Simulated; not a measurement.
# S4Na2Fe2Pt4P8, PBE: a self-consistent calculation at fixed positions

Program: an electronic-structure code (development build), plane waves with its own PAW datasets. The cell is a stack of two films. It was generated, and needn't be a real material.

## Input

Lengths are in Å, energies in eV and positions fractional. Keys for the starting density, mixing and convergence are left out.

```yaml
crystal:
  lattice:
    - [5.604395, -0.037335, -0.195896]
    - [-0.040195, 6.050504, 0.14554]
    - [-0.408528, 0.281917, 11.959175]
  atoms:
    - { symbol: S, position: [0.809074, 0.137669, 0.061474] }
    - { symbol: S, position: [0.321398, 0.233565, 0.314805] }
    - { symbol: S, position: [0.788465, 0.636322, 0.32532] }
    - { symbol: S, position: [0.312931, 0.738333, 0.060928] }
    - { symbol: Na, position: [0.04446, 0.934162, 0.206108] }
    - { symbol: Na, position: [0.554785, 0.440746, 0.157842] }
    - { symbol: Fe, position: [0.567157, 0.455834, 0.420899] }
    - { symbol: Fe, position: [0.073545, 0.437864, 0.410132] }
    - { symbol: Pt, position: [0.852063, 0.771235, 0.624034] }
    - { symbol: Pt, position: [0.348486, 0.76288, 0.850379] }
    - { symbol: Pt, position: [0.358556, 0.269625, 0.612102] }
    - { symbol: Pt, position: [0.864148, 0.287898, 0.85532] }
    - { symbol: P, position: [0.25396, 0.177468, 0.794785] }
    - { symbol: P, position: [0.981899, 0.352282, 0.563296] }
    - { symbol: P, position: [0.759663, 0.86457, 0.901174] }
    - { symbol: P, position: [0.466832, 0.662782, 0.662784] }
    - { symbol: P, position: [0.471153, 0.362729, 0.897182] }
    - { symbol: P, position: [0.744962, 0.165685, 0.653628] }
    - { symbol: P, position: [0.959214, 0.662921, 0.795752] }
    - { symbol: P, position: [0.258197, 0.88262, 0.559879] }
kpoints:
  mp_grid: { grid: [3, 3, 2], shift: [0.0, 0.0, 0.5] }
magnetization:
  spin_polarized: false
scf:
  occupations: { method: fermi_dirac }
  lower_state_search: "off"
hamiltonian:
  pseudopotentials: { kind: paw }
  xc: pbe
basis:
  ecutwfc: 420
```

## Result

- Free energy: -71681.5553 eV per cell, -3584.0778 eV per atom (its zero depends on the PAW datasets)
- Energy extrapolated to zero smearing: -71681.2915 eV per cell
- Valence electrons: 186
- k-points at the start of the run: 9
- Spin: not polarised

Electrons near each atom are the smooth valence density's integral over a sphere (radii in Å: S 1.32, Na 1.40, Fe 1.40, Pt 1.40, P 1.39). The spheres may overlap, only waves up to 11 Å⁻¹ are summed, and the values aren't ionic charges.

| Atom | Electrons |
|---|---|
| S 1 | 5.15 |
| S 2 | 5.30 |
| S 3 | 5.57 |
| S 4 | 5.15 |
| Na 5 | 8.41 |
| Na 6 | 8.46 |
| Fe 7 | 15.77 |
| Fe 8 | 16.10 |
| Pt 9 | 17.21 |
| Pt 10 | 17.12 |
| Pt 11 | 17.40 |
| Pt 12 | 17.08 |
| P 13 | 4.95 |
| P 14 | 5.48 |
| P 15 | 4.50 |
| P 16 | 4.93 |
| P 17 | 4.78 |
| P 18 | 4.95 |
| P 19 | 5.24 |
| P 20 | 4.63 |

Long-wave Fourier components of the smooth valence density, as its integral over the cell times exp(-iG·r), in electrons:

| h k l | d, Å | Re | Im |
|---|---|---|---|
| 0 0 1 | 11.928 | -22.2 | 30.9 |
| 0 1 0 | 6.045 | -29.5 | -9.59 |
| 0 0 2 | 5.964 | -2.67 | 12.3 |
| 1 0 0 | 5.594 | -0.65 | -0.51 |
| 0 1 1 | 5.497 | 16.9 | 22.0 |
| 0 1 -1 | 5.293 | 28.3 | -2.33 |
| 1 0 -1 | 5.204 | -1.75 | 3.94 |
| 1 0 1 | 4.936 | -2.72 | 3.13 |
| 0 1 2 | 4.349 | -3.67 | -32.6 |
| 1 0 -2 | 4.227 | -6.93 | -3.40 |
| 0 1 -2 | 4.149 | -18.8 | 17.8 |
| 1 -1 0 | 4.128 | 13.1 | -8.74 |
| 1 1 0 | 4.084 | 13.5 | -0.77 |
| 1 -1 -1 | 4.005 | -15.8 | 31.3 |

This state isn't known to be the ground state.
